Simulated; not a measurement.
# Ag2P2Ca2, PBE: a self-consistent calculation at fixed positions

Program: an electronic-structure code (development build), plane waves with its own PAW datasets. The cell is a known structure type with other elements put in, at an estimated volume. It was generated, and needn't be a real material.

## Input

Lengths are in Å, energies in eV and positions fractional. Keys for the starting density, mixing and convergence are left out.

```yaml
crystal:
  lattice:
    - [2.127948, 3.685713, 0.0]
    - [-2.127948, 3.685713, 0.0]
    - [0.0, 0.0, 7.801993]
  atoms:
    - { symbol: Ag, position: [0.3333, 0.3334, 0.75] }
    - { symbol: Ag, position: [0.6666, 0.6667, 0.25] }
    - { symbol: P, position: [0.3333, 0.3334, 0.25] }
    - { symbol: P, position: [0.6666, 0.6667, 0.75] }
    - { symbol: Ca, position: [0.0, 0.0, 0.0] }
    - { symbol: Ca, position: [0.0, 0.0, 0.5] }
kpoints:
  mp_grid: { grid: [5, 5, 3], shift: [0.0, 0.0, 0.5] }
magnetization:
  spin_polarized: false
scf:
  occupations: { method: fermi_dirac }
  lower_state_search: "off"
hamiltonian:
  pseudopotentials: { kind: paw }
  xc: pbe
basis:
  ecutwfc: 420
```

## Result

- Free energy: -20330.5966 eV per cell, -3388.4328 eV per atom (its zero depends on the PAW datasets)
- Energy extrapolated to zero smearing: -20330.5833 eV per cell
- Valence electrons: 68
- k-points at the start of the run: 18
- Spin: not polarised

Electrons near each atom are the smooth valence density's integral over a sphere (radii in Å: Ag 1.40, P 1.39, Ca 1.40). The spheres may overlap, only waves up to 11 Å⁻¹ are summed, and the values aren't ionic charges.

| Atom | Electrons |
|---|---|
| Ag 1 | 18.31 |
| Ag 2 | 18.31 |
| P 3 | 4.65 |
| P 4 | 4.65 |
| Ca 5 | 8.45 |
| Ca 6 | 8.45 |

Long-wave Fourier components of the smooth valence density, as the integral over the cell of the density times exp(-iG·r), in electrons:

| h k l | d, Å | Re | Im |
|---|---|---|---|
| 0 0 2 | 3.901 | -21.5 | 0.00 |
| 0 1 0 | 3.686 | -3.94 | 0.01 |
| 1 0 0 | 3.686 | -3.94 | -0.01 |
| 1 1 0 | 3.686 | -3.93 | 0.00 |
| 0 1 1 | 3.333 | 19.5 | -0.01 |
| 0 1 -1 | 3.333 | -19.5 | 0.01 |
| 1 0 1 | 3.333 | 19.5 | 0.01 |
| 1 0 -1 | 3.333 | -19.5 | -0.01 |
| 1 1 1 | 3.333 | -19.5 | 0.00 |
| 1 1 -1 | 3.333 | 19.5 | 0.00 |
| 0 1 2 | 2.679 | 23.0 | 0.00 |
| 0 1 -2 | 2.679 | 23.0 | 0.00 |
| 1 0 2 | 2.679 | 23.0 | 0.00 |
| 1 0 -2 | 2.679 | 23.0 | 0.00 |

This state isn't known to be the ground state.
